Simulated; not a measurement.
# Ce4Sb4, PBE: a self-consistent calculation at fixed positions

Program: an electronic-structure code (development build), plane waves with its own PAW datasets. The cell is disordered. It was generated, and needn't be a real material.

## Input

Lengths are in Å, energies in eV and positions fractional. Keys for the starting density, mixing and convergence are left out.

```yaml
crystal:
  lattice:
    - [6.53096, 0.150509, -0.52631]
    - [1.437293, 5.794047, -1.28211]
    - [-2.127543, 0.751283, 7.152845]
  atoms:
    - { symbol: Ce, position: [0.937865, 0.027664, 0.927431] }
    - { symbol: Ce, position: [0.502514, 0.110722, 0.143581] }
    - { symbol: Ce, position: [0.257909, 0.012042, 0.574129] }
    - { symbol: Ce, position: [0.454684, 0.505831, 0.819514] }
    - { symbol: Sb, position: [0.938409, 0.450196, 0.722519] }
    - { symbol: Sb, position: [0.826363, 0.809041, 0.489673] }
    - { symbol: Sb, position: [0.905947, 0.614632, 0.125566] }
    - { symbol: Sb, position: [0.344537, 0.674588, 0.217843] }
kpoints:
  mp_grid: { grid: [3, 3, 3], shift: [0.5, 0.0, 0.0] }
magnetization:
  spin_polarized: false
scf:
  occupations: { method: fermi_dirac }
  lower_state_search: "off"
hamiltonian:
  pseudopotentials: { kind: paw }
  xc: pbe
basis:
  ecutwfc: 420
```

## Result

- Free energy: -52242.3670 eV per cell, -6530.2959 eV per atom (its zero depends on the PAW datasets)
- Energy extrapolated to zero smearing: -52241.7994 eV per cell
- Valence electrons: 108
- k-points at the start of the run: 14
- Spin: not polarised

Electrons near each atom are the smooth valence density's integral over a sphere (radii in Å: Ce 1.40, Sb 1.40). The spheres may overlap, only waves up to 11 Å⁻¹ are summed, and the values aren't ionic charges.

| Atom | Electrons |
|---|---|
| Ce 1 | 9.35 |
| Ce 2 | 9.31 |
| Ce 3 | 9.32 |
| Ce 4 | 9.36 |
| Sb 5 | 13.18 |
| Sb 6 | 13.17 |
| Sb 7 | 13.13 |
| Sb 8 | 13.20 |

Long-wave Fourier components of the smooth valence density, as its integral over the cell times exp(-iG·r), in electrons:

| h k l | d, Å | Re | Im |
|---|---|---|---|
| 0 0 1 | 6.982 | 6.83 | -0.29 |
| 1 0 0 | 5.958 | 11.4 | 4.70 |
| 0 1 0 | 5.853 | -7.12 | 20.1 |
| 1 0 -1 | 5.508 | 1.11 | -12.5 |
| 1 1 0 | 4.759 | -8.37 | 2.28 |
| 1 1 -1 | 4.720 | -2.07 | 2.84 |
| 0 1 -1 | 4.681 | -26.1 | -1.86 |
| 0 1 1 | 4.313 | 7.39 | -10.3 |
| 1 0 1 | 3.940 | -7.00 | 10.7 |
| 1 -1 0 | 3.764 | -1.37 | -7.66 |
| 1 0 -2 | 3.563 | 11.6 | 15.0 |
| 1 -1 -1 | 3.549 | -6.43 | -4.27 |
| 0 0 2 | 3.491 | -6.83 | -17.1 |
| 1 1 1 | 3.441 | 18.1 | 3.87 |

This state isn't known to be the ground state.
